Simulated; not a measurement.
# Cr2F6, BLYP: a self-consistent calculation at fixed positions

Program: an electronic-structure code (development build), plane waves with its own PAW datasets. The cell is a known structure type with other elements put in, then strained and with its atoms displaced. It was generated, and needn't be a real material.

## Input

Lengths are in Å, energies in eV and positions fractional. Keys for the starting density, mixing and convergence are left out.

```yaml
crystal:
  lattice:
    - [2.55348, 4.122828, 0.027364]
    - [-2.394566, 4.031079, -0.05465]
    - [0.021889, -2.732348, 4.532033]
  atoms:
    - { symbol: Cr, position: [0.502543, 0.492255, 0.505027] }
    - { symbol: Cr, position: [0.999936, 0.997625, 0.998273] }
    - { symbol: F, position: [0.217994, 0.633845, 0.779969] }
    - { symbol: F, position: [0.920734, 0.22884, 0.778303] }
    - { symbol: F, position: [0.6311, 0.926935, 0.779459] }
    - { symbol: F, position: [0.791071, 0.370351, 0.232863] }
    - { symbol: F, position: [0.075359, 0.777871, 0.230722] }
    - { symbol: F, position: [0.373112, 0.079412, 0.2326] }
kpoints:
  mp_grid: { grid: [4, 5, 4], shift: [0.0, 0.5, 0.0] }
magnetization:
  spin_polarized: false
scf:
  occupations: { method: fermi_dirac }
  lower_state_search: "off"
hamiltonian:
  pseudopotentials: { kind: paw }
  xc: blyp
basis:
  ecutwfc: 420
```

## Result

- Free energy: -11634.5468 eV per cell, -1454.3184 eV per atom (its zero depends on the PAW datasets)
- Energy extrapolated to zero smearing: -11634.3292 eV per cell
- Valence electrons: 70
- k-points at the start of the run: 42
- Spin: not polarised

Electrons near each atom are the smooth valence density's integral over a sphere (radii in Å: Cr 1.40, F 0.96). The spheres may overlap, only waves up to 11 Å⁻¹ are summed, and the values aren't ionic charges.

| Atom | Electrons |
|---|---|
| Cr 1 | 13.07 |
| Cr 2 | 16.53 |
| F 3 | 6.78 |
| F 4 | 6.76 |
| F 5 | 6.77 |
| F 6 | 6.76 |
| F 7 | 6.75 |
| F 8 | 6.76 |

Long-wave Fourier components of the smooth valence density, as the integral over the cell of the density times exp(-iG·r), in electrons:

| h k l | d, Å | Re | Im |
|---|---|---|---|
| 0 0 1 | 4.521 | 5.55 | 0.24 |
| 1 0 0 | 4.129 | 5.18 | 0.35 |
| 0 1 0 | 3.939 | 4.40 | -0.51 |
| 1 1 -1 | 3.910 | 4.56 | -0.80 |
| 0 1 -1 | 3.595 | 23.3 | 1.10 |
| 1 0 -1 | 3.591 | 23.6 | 0.40 |
| 1 1 0 | 3.481 | 22.5 | 0.51 |
| 1 0 1 | 2.696 | 15.6 | -0.53 |
| 1 1 -2 | 2.616 | 15.7 | 0.69 |
| 0 1 1 | 2.587 | 15.2 | 0.51 |
| 1 -1 0 | 2.472 | 1.93 | -0.65 |
| 2 1 -1 | 2.420 | 3.09 | 0.48 |
| 1 2 -1 | 2.343 | 2.57 | 1.12 |
| 0 1 -2 | 2.305 | -2.73 | -0.90 |

This state isn't known to be the ground state. Spin polarisation was switched off, and a magnetic state may lie much lower.
